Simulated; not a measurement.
# Br4Be2, PBE: a self-consistent calculation at fixed positions

Program: an electronic-structure code (development build), plane waves with its own PAW datasets. The cell is a known structure type with other elements put in, at an estimated volume. It was generated, and needn't be a real material.

## Input

Lengths are in Å, energies in eV and positions fractional. Keys for the starting density, mixing and convergence are left out.

```yaml
crystal:
  lattice:
    - [0.0, 0.0, 5.560944]
    - [5.62265, 0.0, 0.0]
    - [2.811325, 5.216776, -2.780472]
  atoms:
    - { symbol: Br, position: [0.11171, 0.09529, 0.22342] }
    - { symbol: Br, position: [0.88829, 0.90471, 0.77658] }
    - { symbol: Br, position: [0.38829, 0.31871, 0.77658] }
    - { symbol: Br, position: [0.61171, 0.68129, 0.22342] }
    - { symbol: Be, position: [0.25, 0.0, 0.0] }
    - { symbol: Be, position: [0.75, 0.0, 0.0] }
kpoints:
  mp_grid: { grid: [4, 4, 4], shift: [0.0, 0.0, 0.0] }
magnetization:
  spin_polarized: false
scf:
  occupations: { method: fermi_dirac }
  lower_state_search: "off"
hamiltonian:
  pseudopotentials: { kind: paw }
  xc: pbe
basis:
  ecutwfc: 420
```

## Result

- Free energy: -11324.3502 eV per cell, -1887.3917 eV per atom (its zero depends on the PAW datasets)
- Energy extrapolated to zero smearing: -11324.3502 eV per cell
- Valence electrons: 32
- k-points at the start of the run: 18
- Spin: not polarised

Electrons near each atom are the smooth valence density's integral over a sphere (radii in Å: Br 1.40, Be 1.31). The spheres may overlap, only waves up to 11 Å⁻¹ are summed, and the values aren't ionic charges.

| Atom | Electrons |
|---|---|
| Br 1 | 6.20 |
| Br 2 | 6.20 |
| Br 3 | 6.20 |
| Br 4 | 6.20 |
| Be 5 | 2.37 |
| Be 6 | 2.37 |

Long-wave Fourier components of the smooth valence density, as its integral over the cell times exp(-iG·r), in electrons:

| h k l | d, Å | Re | Im |
|---|---|---|---|
| 0 0 1 | 5.217 | 5.99 | 0.00 |
| 0 1 0 | 4.950 | 6.45 | 0.00 |
| 0 1 1 | 4.950 | 6.45 | 0.00 |
| 1 1 1 | 3.151 | -11.8 | 0.00 |
| 1 1 -1 | 3.151 | 11.8 | 0.00 |
| 1 -1 0 | 3.151 | 11.8 | 0.00 |
| 1 -1 -2 | 3.151 | -11.8 | 0.00 |
| 0 1 2 | 2.958 | -0.66 | 0.00 |
| 0 1 -1 | 2.958 | -0.66 | 0.00 |
| 0 2 1 | 2.811 | -7.52 | 0.00 |
| 2 0 -1 | 2.780 | 9.17 | 0.00 |
| 0 0 2 | 2.608 | -7.10 | 0.00 |
| 0 2 0 | 2.475 | -0.61 | 0.00 |
| 0 2 2 | 2.475 | -0.61 | 0.00 |

This state isn't known to be the ground state.
